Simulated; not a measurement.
# SbPt3, a composed functional: a self-consistent calculation at fixed positions

Program: an electronic-structure code (development build), plane waves with its own PAW datasets. The cell is a known structure type with other elements put in, then strained and with its atoms displaced. It was generated, and needn't be a real material.

## Input

Lengths are in Å, energies in eV and positions fractional. Keys for the starting density, mixing and convergence are left out.

```yaml
crystal:
  lattice:
    - [4.150953, -0.005981, 0.017098]
    - [-0.005981, 4.175553, -0.019008]
    - [0.017098, -0.019008, 4.156654]
  atoms:
    - { symbol: Sb, position: [0.013388, 0.027986, 0.078011] }
    - { symbol: Pt, position: [0.987705, 0.427265, 0.547508] }
    - { symbol: Pt, position: [0.538482, 0.950735, 0.441893] }
    - { symbol: Pt, position: [0.467519, 0.537732, 0.045425] }
kpoints:
  mp_grid: { grid: [4, 4, 4], shift: [0.5, 0.0, 0.5] }
magnetization:
  spin_polarized: false
scf:
  occupations: { method: gaussian, width: 0.015 }
  lower_state_search: "off"
hamiltonian:
  pseudopotentials: { kind: paw }
  xc:
    exchange: { pbe: { weight: 1.0, kappa: 0.6, mu: 0.2543 } }
    correlation: lyp
basis:
  ecutwfc: 420
```

## Result

- Free energy: -44154.8382 eV per cell, -11038.7096 eV per atom (its zero depends on the PAW datasets)
- Energy extrapolated to zero smearing: -44154.8379 eV per cell
- Valence electrons: 69
- k-points at the start of the run: 32
- Spin: not polarised

Electrons near each atom are the smooth valence density's integral over a sphere (radii in Å: Sb 1.40, Pt 1.40). The spheres may overlap, only waves up to 11 Å⁻¹ are summed, and the values aren't ionic charges.

| Atom | Electrons |
|---|---|
| Sb 1 | 13.30 |
| Pt 2 | 17.00 |
| Pt 3 | 17.21 |
| Pt 4 | 17.09 |

Long-wave Fourier components of the smooth valence density, as its integral over the cell times exp(-iG·r), in electrons:

| h k l | d, Å | Re | Im |
|---|---|---|---|
| 0 1 0 | 4.175 | -1.75 | -0.60 |
| 0 0 1 | 4.156 | -3.05 | -9.91 |
| 1 0 0 | 4.151 | -2.13 | 0.63 |
| 0 1 -1 | 2.959 | -5.30 | 10.2 |
| 1 0 1 | 2.949 | -3.19 | -0.20 |
| 1 -1 0 | 2.948 | -0.68 | 15.1 |
| 1 1 0 | 2.940 | -0.75 | -8.77 |
| 0 1 1 | 2.932 | -0.20 | -4.99 |
| 1 0 -1 | 2.925 | -2.61 | -11.6 |
| 1 -1 1 | 2.419 | 30.1 | -8.40 |
| 1 1 -1 | 2.401 | 28.9 | 7.50 |
| 1 1 1 | 2.399 | 29.2 | -1.95 |
| 1 -1 -1 | 2.391 | 25.7 | 2.11 |
| 0 2 0 | 2.088 | 21.7 | 4.18 |

This state isn't known to be the ground state.
